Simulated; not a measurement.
# PbNa4Ge2, HSE06: a self-consistent calculation at fixed positions

Program: an electronic-structure code (development build), plane waves with its own PAW datasets. The cell is a known structure type with other elements put in, at an estimated volume. It was generated, and needn't be a real material.

## Input

Lengths are in Å, energies in eV and positions fractional. Keys for the starting density, mixing and convergence are left out.

```yaml
crystal:
  lattice:
    - [2.882675, 4.992939, 0.0]
    - [-2.882675, 4.992939, 0.0]
    - [-2.882675, 1.66431, 9.128221]
  atoms:
    - { symbol: Pb, position: [0.0, 0.0, 0.0] }
    - { symbol: Na, position: [0.3921, 0.2158, 0.1763] }
    - { symbol: Na, position: [0.6079, 0.7842, 0.8237] }
    - { symbol: Ge, position: [0.0884, 0.8232, 0.2652] }
    - { symbol: Ge, position: [0.9116, 0.1768, 0.7348] }
    - { symbol: Na, position: [0.208, 0.584, 0.624] }
    - { symbol: Na, position: [0.792, 0.416, 0.376] }
kpoints:
  mp_grid: { grid: [2, 2, 1], shift: [0, 0, 0] }
magnetization:
  spin_polarized: false
scf:
  occupations: { method: fermi_dirac }
hamiltonian:
  pseudopotentials: { kind: paw }
  xc: hse06
basis:
  ecutwfc: 420
```

## Result

The hybrid ran on the mesh above. Its free energy and density were then corrected to a 4×4×2 mesh, by adding the change that a PBE run showed between the two meshes.

- Free energy: -26447.0815 eV per cell, -3778.1545 eV per atom (its zero depends on the PAW datasets)
- Valence electrons: 78
- k-points at the start of the run: 3
- Spin: not polarised

Electrons near each atom are the smooth valence density's integral over a sphere (radii in Å: Pb 1.40, Na 1.40, Ge 1.40). The spheres may overlap, only waves up to 11 Å⁻¹ are summed, and the values aren't ionic charges.

| Atom | Electrons |
|---|---|
| Pb 1 | 12.21 |
| Na 2 | 8.14 |
| Na 3 | 8.14 |
| Ge 4 | 12.82 |
| Ge 5 | 12.82 |
| Na 6 | 8.16 |
| Na 7 | 8.16 |

Long-wave Fourier components of the smooth valence density, as its integral over the cell times exp(-iG·r), in electrons:

| h k l | d, Å | Re | Im |
|---|---|---|---|
| 0 0 1 | 9.128 | 5.84 | 0.00 |
| 0 1 1 | 4.912 | 23.3 | 0.00 |
| 1 0 0 | 4.912 | 23.3 | 0.00 |
| 1 1 0 | 4.912 | 23.3 | 0.00 |
| 1 0 -1 | 4.691 | 11.1 | 0.00 |
| 1 1 1 | 4.691 | 11.1 | 0.00 |
| 0 1 0 | 4.691 | 11.1 | 0.00 |
| 0 0 2 | 4.564 | -22.0 | 0.00 |
| 1 1 -1 | 4.034 | -10.1 | 0.00 |
| 0 1 2 | 4.034 | -10.1 | 0.00 |
| 1 0 1 | 4.034 | -10.1 | 0.00 |
| 1 0 -2 | 3.690 | 16.5 | 0.00 |
| 1 1 2 | 3.690 | 16.5 | 0.00 |
| 0 1 -1 | 3.690 | 16.5 | 0.00 |

This state isn't known to be the ground state.
